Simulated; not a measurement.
# Sc4Ru4, a composed functional +U: a self-consistent calculation at fixed positions

Program: an electronic-structure code (development build), plane waves with its own PAW datasets. The cell is disordered. It was generated, and needn't be a real material.

## Input

Lengths are in Å, energies in eV and positions fractional. Keys for the starting density, mixing and convergence are left out.

```yaml
crystal:
  lattice:
    - [4.970142, -0.247709, 1.021436]
    - [0.692681, 5.257786, 1.118471]
    - [0.25405, 0.278138, 5.279505]
  atoms:
    - { symbol: Sc, position: [0.314589, 0.663047, 0.763563] }
    - { symbol: Sc, position: [0.357177, 0.14411, 0.359904] }
    - { symbol: Sc, position: [0.24838, 0.1283, 0.889471] }
    - { symbol: Sc, position: [0.725916, 0.313994, 0.890442] }
    - { symbol: Ru, position: [0.251546, 0.708106, 0.265875] }
    - { symbol: Ru, position: [0.785516, 0.791666, 0.863361] }
    - { symbol: Ru, position: [0.854271, 0.336094, 0.377757] }
    - { symbol: Ru, position: [0.752988, 0.792499, 0.383673] }
kpoints:
  mp_grid: { grid: [4, 4, 4], shift: [0.5, 0.5, 0.5] }
magnetization:
  spin_polarized: false
scf:
  occupations: { method: fermi_dirac }
  lower_state_search: "off"
hamiltonian:
  pseudopotentials: { kind: paw }
  xc: { exchange: r2scan, correlation: pbe }
  hubbard:
    projectors: all-electron-ortho-atomic
    sites: [{ species: Ru, l: d, u: 4.78, j: 0.78 }]
basis:
  ecutwfc: 500
```

## Result

- Free energy: -32104.3366 eV per cell, -4013.0421 eV per atom (its zero depends on the PAW datasets)
- Energy extrapolated to zero smearing: -32104.2303 eV per cell
- Valence electrons: 108
- k-points at the start of the run: 32
- Spin: not polarised

Electrons near each atom are the smooth valence density's integral over a sphere (radii in Å: Sc 1.40, Ru 1.40). The spheres may overlap, only waves up to 11 Å⁻¹ are summed, and the values aren't ionic charges.

| Atom | Electrons |
|---|---|
| Sc 1 | 9.92 |
| Sc 2 | 9.89 |
| Sc 3 | 9.86 |
| Sc 4 | 9.88 |
| Ru 5 | 15.35 |
| Ru 6 | 15.22 |
| Ru 7 | 15.23 |
| Ru 8 | 15.36 |

Eigenvalues of the Hubbard occupation matrices (for one spin):

- Ru 5 4d: 0.63 0.72 0.81 0.81 0.86
- Ru 6 4d: 0.57 0.67 0.80 0.87 0.88
- Ru 7 4d: 0.60 0.72 0.78 0.82 0.89
- Ru 8 4d: 0.52 0.66 0.76 0.87 0.88

Long-wave Fourier components of the smooth valence density, as its integral over the cell times exp(-iG·r), in electrons:

| h k l | d, Å | Re | Im |
|---|---|---|---|
| 0 1 0 | 5.220 | 0.15 | 13.5 |
| 0 0 1 | 4.978 | -3.46 | -8.22 |
| 1 0 0 | 4.917 | 0.96 | 8.47 |
| 0 1 1 | 4.139 | 2.88 | 1.25 |
| 1 0 1 | 3.969 | -5.46 | -6.84 |
| 1 1 0 | 3.689 | -3.85 | -5.24 |
| 1 1 1 | 3.605 | 1.16 | 3.02 |
| 1 -1 0 | 3.479 | -3.28 | -2.36 |
| 0 1 -1 | 3.232 | 2.39 | -1.30 |
| 1 0 -1 | 3.163 | 1.78 | -0.58 |
| 1 -1 -1 | 2.857 | 5.39 | -15.4 |
| 1 -1 1 | 2.846 | 4.93 | 7.32 |
| 0 2 0 | 2.610 | -33.7 | -0.05 |
| 0 2 1 | 2.584 | 4.14 | 1.71 |

This state isn't known to be the ground state.
